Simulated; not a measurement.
# As2EuZn2, r2SCAN: a self-consistent calculation at fixed positions

Program: an electronic-structure code (development build), plane waves with its own PAW datasets. The cell is a known structure type with other elements put in, then strained and with its atoms displaced. It was generated, and needn't be a real material.

## Input

Lengths are in Å, energies in eV and positions fractional. Keys for the starting density, mixing and convergence are left out.

```yaml
crystal:
  lattice:
    - [4.190764, 0.015038, 0.121103]
    - [-2.082359, 3.776533, -0.019908]
    - [0.203973, 0.079046, 6.893564]
  atoms:
    - { symbol: As, position: [0.320856, 0.650585, 0.259572] }
    - { symbol: As, position: [0.684383, 0.342432, 0.747432] }
    - { symbol: Eu, position: [0.008659, 0.004529, 0.000893] }
    - { symbol: Zn, position: [0.32292, 0.66811, 0.630124] }
    - { symbol: Zn, position: [0.666712, 0.332226, 0.365015] }
kpoints:
  mp_grid: { grid: [5, 5, 3], shift: [0.0, 0.5, 0.5] }
magnetization:
  spin_polarized: false
scf:
  occupations: { method: gaussian, width: 0.0526 }
  lower_state_search: standard
hamiltonian:
  pseudopotentials: { kind: paw }
  xc: r2scan
basis:
  ecutwfc: 500
```

## Result

- Free energy: -25157.0030 eV per cell, -5031.4006 eV per atom (its zero depends on the PAW datasets)
- Energy extrapolated to zero smearing: -25156.9961 eV per cell
- Valence electrons: 71
- k-points at the start of the run: 38
- Spin: not polarised

Electrons near each atom are the smooth valence density's integral over a sphere (radii in Å: As 1.40, Eu 1.40, Zn 1.40). The spheres may overlap, only waves up to 11 Å⁻¹ are summed, and the values aren't ionic charges.

| Atom | Electrons |
|---|---|
| As 1 | 14.28 |
| As 2 | 14.26 |
| Eu 3 | 14.75 |
| Zn 4 | 11.25 |
| Zn 5 | 11.24 |

Long-wave Fourier components of the smooth valence density, as the integral over the cell of the density times exp(-iG·r), in electrons:

| h k l | d, Å | Re | Im |
|---|---|---|---|
| 0 0 1 | 6.884 | -1.05 | -0.28 |
| 0 1 0 | 3.783 | -10.9 | -0.61 |
| 1 0 0 | 3.672 | -6.97 | -0.74 |
| 1 -1 0 | 3.653 | -10.3 | -0.17 |
| 0 0 2 | 3.442 | -12.9 | 0.79 |
| 0 1 1 | 3.347 | 23.3 | -0.45 |
| 1 0 1 | 3.326 | 8.37 | 0.94 |
| 0 1 -1 | 3.285 | 10.4 | -1.28 |
| 1 -1 1 | 3.282 | 24.5 | -1.70 |
| 1 -1 -1 | 3.174 | 9.63 | 0.39 |
| 1 0 -1 | 3.160 | 23.5 | -0.48 |
| 1 0 2 | 2.592 | 4.27 | -1.90 |
| 0 1 2 | 2.574 | 31.5 | -0.11 |
| 1 -1 2 | 2.557 | 29.9 | -0.09 |

This state isn't known to be the ground state. Spin polarisation was switched off, and a magnetic state may lie much lower.
